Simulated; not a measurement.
# Br2Li2O4H8, a composed functional: a self-consistent calculation at fixed positions

Program: an electronic-structure code (development build), plane waves with its own PAW datasets. The cell is a slab in vacuum. It was generated, and needn't be a real material.

## Input

Lengths are in Å, energies in eV and positions fractional. Keys for the starting density, mixing and convergence are left out.

```yaml
crystal:
  lattice:
    - [7.804368, 0.0, 0.0]
    - [-2.430674, -9.654051, 0.0]
    - [0.0, 0.0, 14.271317]
  atoms:
    - { symbol: Br, position: [0.143324, 0.26623, 0.063679] }
    - { symbol: Br, position: [0.60757, 0.122607, 0.108128] }
    - { symbol: Li, position: [0.371925, 0.536126, 0.070323] }
    - { symbol: Li, position: [0.363386, 0.839379, 0.101148] }
    - { symbol: O, position: [0.142263, 0.925493, 0.091348] }
    - { symbol: O, position: [0.591934, 0.445318, 0.075564] }
    - { symbol: O, position: [0.180921, 0.645118, 0.068355] }
    - { symbol: O, position: [0.55599, 0.743295, 0.100829] }
    - { symbol: H, position: [0.19315, 0.02396, 0.078975] }
    - { symbol: H, position: [0.547795, 0.350478, 0.09729] }
    - { symbol: H, position: [0.119603, 0.655034, 0.127109] }
    - { symbol: H, position: [0.631187, 0.72674, 0.041261] }
    - { symbol: H, position: [0.122406, 0.669265, 0.015399] }
    - { symbol: H, position: [0.631816, 0.720282, 0.144845] }
    - { symbol: H, position: [0.041437, 0.908612, 0.054383] }
    - { symbol: H, position: [0.687058, 0.481817, 0.114554] }
kpoints:
  mp_grid: { grid: [3, 2, 1], shift: [0.0, 0.5, 0.0] }
magnetization:
  spin_polarized: false
scf:
  occupations: { method: methfessel_paxton, width: 0.0235 }
  lower_state_search: "off"
hamiltonian:
  pseudopotentials: { kind: paw }
  xc: { exchange: b88, correlation: lyp }
basis:
  ecutwfc: 420
```

## Result

- Free energy: -8408.7990 eV per cell, -525.5499 eV per atom (its zero depends on the PAW datasets)
- Energy extrapolated to zero smearing: -8408.7990 eV per cell
- Valence electrons: 52
- k-points at the start of the run: 3
- Spin: not polarised

Electrons near each atom are the smooth valence density's integral over a sphere (radii in Å: Br 1.40, Li 1.40, O 0.95, H 0.66). The spheres may overlap, only waves up to 11 Å⁻¹ are summed, and the values aren't ionic charges.

| Atom | Electrons |
|---|---|
| Br 1 | 6.01 |
| Br 2 | 6.01 |
| Li 3 | 2.72 |
| Li 4 | 2.83 |
| O 5 | 6.01 |
| O 6 | 6.01 |
| O 7 | 6.01 |
| O 8 | 5.94 |
| H 9 | 1.00 |
| H 10 | 1.02 |
| H 11 | 1.00 |
| H 12 | 0.82 |
| H 13 | 1.10 |
| H 14 | 1.15 |
| H 15 | 1.16 |
| H 16 | 1.17 |

Long-wave Fourier components of the smooth valence density, as its integral over the cell times exp(-iG·r), in electrons:

| h k l | d, Å | Re | Im |
|---|---|---|---|
| 0 0 1 | 14.271 | 43.3 | -25.5 |
| 0 1 0 | 9.654 | -1.93 | 4.77 |
| 0 1 1 | 7.996 | 0.36 | 3.47 |
| 0 1 -1 | 7.996 | -5.64 | 4.54 |
| 1 0 0 | 7.568 | -8.67 | -9.33 |
| 0 0 2 | 7.136 | 22.0 | -39.8 |
| 1 -1 0 | 6.819 | -0.46 | 0.31 |
| 1 0 1 | 6.686 | -9.32 | -2.84 |
| 1 0 -1 | 6.686 | -3.29 | -14.8 |
| 1 -1 1 | 6.153 | 0.00 | 1.32 |
| 1 -1 -1 | 6.153 | 0.35 | -0.72 |
| 0 1 2 | 5.738 | 1.34 | 2.04 |
| 0 1 -2 | 5.738 | -9.17 | 1.43 |
| 1 1 0 | 5.355 | 9.89 | -2.82 |

This state isn't known to be the ground state.
